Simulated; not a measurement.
# PtCs2Cl6, PBEsol: a self-consistent calculation at fixed positions

Program: an electronic-structure code (development build), plane waves with its own PAW datasets. The cell is a known structure type with other elements put in, at an estimated volume. It was generated, and needn't be a real material.

## Input

Lengths are in Å, energies in eV and positions fractional. Keys for the starting density, mixing and convergence are left out.

```yaml
crystal:
  lattice:
    - [0.0, 5.027072, 5.027072]
    - [5.027072, 0.0, 5.027072]
    - [5.027072, 5.027072, 0.0]
  atoms:
    - { symbol: Pt, position: [0.0, 0.0, 0.0] }
    - { symbol: Cs, position: [0.25, 0.25, 0.25] }
    - { symbol: Cs, position: [0.75, 0.75, 0.75] }
    - { symbol: Cl, position: [0.765, 0.235, 0.235] }
    - { symbol: Cl, position: [0.235, 0.765, 0.235] }
    - { symbol: Cl, position: [0.235, 0.765, 0.765] }
    - { symbol: Cl, position: [0.765, 0.235, 0.765] }
    - { symbol: Cl, position: [0.235, 0.235, 0.765] }
    - { symbol: Cl, position: [0.765, 0.765, 0.235] }
kpoints:
  mp_grid: { grid: [3, 3, 3], shift: [0.0, 0.0, 0.0] }
magnetization:
  spin_polarized: false
scf:
  occupations: { method: gaussian, width: 0.0116 }
  lower_state_search: "off"
hamiltonian:
  pseudopotentials: { kind: paw }
  xc: pbesol
basis:
  ecutwfc: 420
```

## Result

- Free energy: -29931.7839 eV per cell, -3325.7538 eV per atom (its zero depends on the PAW datasets)
- Energy extrapolated to zero smearing: -29931.7839 eV per cell
- Valence electrons: 78
- k-points at the start of the run: 4
- Spin: not polarised

Electrons near each atom are the smooth valence density's integral over a sphere (radii in Å: Pt 1.40, Cs 1.40, Cl 1.28). The spheres may overlap, only waves up to 11 Å⁻¹ are summed, and the values aren't ionic charges.

| Atom | Electrons |
|---|---|
| Pt 1 | 17.05 |
| Cs 2 | 6.69 |
| Cs 3 | 6.69 |
| Cl 4 | 6.19 |
| Cl 5 | 6.19 |
| Cl 6 | 6.19 |
| Cl 7 | 6.19 |
| Cl 8 | 6.19 |
| Cl 9 | 6.19 |

Long-wave Fourier components of the smooth valence density, as its integral over the cell times exp(-iG·r), in electrons:

| h k l | d, Å | Re | Im |
|---|---|---|---|
| 0 0 1 | 5.805 | 18.7 | 0.00 |
| 0 1 0 | 5.805 | 18.7 | 0.00 |
| 1 0 0 | 5.805 | 18.7 | 0.00 |
| 1 1 1 | 5.805 | 18.7 | 0.00 |
| 0 1 1 | 5.027 | 14.0 | 0.00 |
| 1 0 1 | 5.027 | 14.0 | 0.00 |
| 1 1 0 | 5.027 | 14.0 | 0.00 |
| 0 1 -1 | 3.555 | 11.8 | 0.00 |
| 1 0 -1 | 3.555 | 11.8 | 0.00 |
| 1 1 2 | 3.555 | 11.8 | 0.00 |
| 1 2 1 | 3.555 | 11.8 | 0.00 |
| 1 -1 0 | 3.555 | 11.8 | 0.00 |
| 2 1 1 | 3.555 | 11.8 | 0.00 |
| 0 1 2 | 3.031 | 10.1 | 0.00 |

This state isn't known to be the ground state.
